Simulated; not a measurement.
# BaIn4Ir2, r2SCAN: a self-consistent calculation at fixed positions

Program: an electronic-structure code (development build), plane waves with its own PAW datasets. The cell is a crystal's, with a point defect. It was generated, and needn't be a real material.

## Input

Lengths are in Å, energies in eV and positions fractional. Keys for the starting density, mixing and convergence are left out.

```yaml
crystal:
  lattice:
    - [4.439961, 0.021858, -0.072628]
    - [2.191596, -5.807279, 0.016215]
    - [0.132051, 0.07355, -7.851159]
  atoms:
    - { symbol: Ba, position: [0.926433, 0.121193, 0.256189] }
    - { symbol: In, position: [0.342252, 0.351306, 0.947034] }
    - { symbol: In, position: [0.697318, 0.658485, 0.430438] }
    - { symbol: In, position: [0.654457, 0.681322, 0.067306] }
    - { symbol: In, position: [0.333118, 0.315596, 0.577672] }
    - { symbol: Ir, position: [0.793242, 0.436602, 0.754942] }
    - { symbol: Ir, position: [0.245621, 0.547778, 0.274494] }
kpoints:
  mp_grid: { grid: [4, 3, 3], shift: [0.0, 0.5, 0.5] }
magnetization:
  spin_polarized: false
scf:
  occupations: { method: fermi_dirac }
  lower_state_search: "off"
hamiltonian:
  pseudopotentials: { kind: paw }
  xc: r2scan
basis:
  ecutwfc: 500
```

## Result

- Free energy: -52309.3799 eV per cell, -7472.7686 eV per atom (its zero depends on the PAW datasets)
- Energy extrapolated to zero smearing: -52309.3054 eV per cell
- Valence electrons: 96
- k-points at the start of the run: 19
- Spin: not polarised

Electrons near each atom are the smooth valence density's integral over a sphere (radii in Å: Ba 1.40, In 1.40, Ir 1.40). The spheres may overlap, only waves up to 11 Å⁻¹ are summed, and the values aren't ionic charges.

| Atom | Electrons |
|---|---|
| Ba 1 | 7.40 |
| In 2 | 11.54 |
| In 3 | 11.61 |
| In 4 | 11.51 |
| In 5 | 11.56 |
| Ir 6 | 15.93 |
| Ir 7 | 16.10 |

Long-wave Fourier components of the smooth valence density, as its integral over the cell times exp(-iG·r), in electrons:

| h k l | d, Å | Re | Im |
|---|---|---|---|
| 0 0 1 | 7.847 | -1.45 | -8.44 |
| 0 1 0 | 5.817 | -43.9 | -5.95 |
| 0 1 -1 | 4.714 | -18.9 | 4.34 |
| 0 1 1 | 4.633 | 19.8 | -3.13 |
| 1 0 0 | 4.160 | -9.75 | 2.56 |
| 1 1 0 | 4.134 | -9.41 | -1.01 |
| 0 0 2 | 3.924 | -5.06 | 3.18 |
| 1 0 1 | 3.733 | -11.5 | -0.67 |
| 1 1 1 | 3.695 | 11.6 | -6.56 |
| 1 1 -1 | 3.621 | -7.75 | 4.13 |
| 1 0 -1 | 3.619 | 5.84 | 2.53 |
| 0 1 -2 | 3.280 | 8.58 | 8.47 |
| 0 1 2 | 3.226 | 3.88 | -0.99 |
| 1 -1 0 | 2.934 | 21.1 | 3.68 |

This state isn't known to be the ground state.
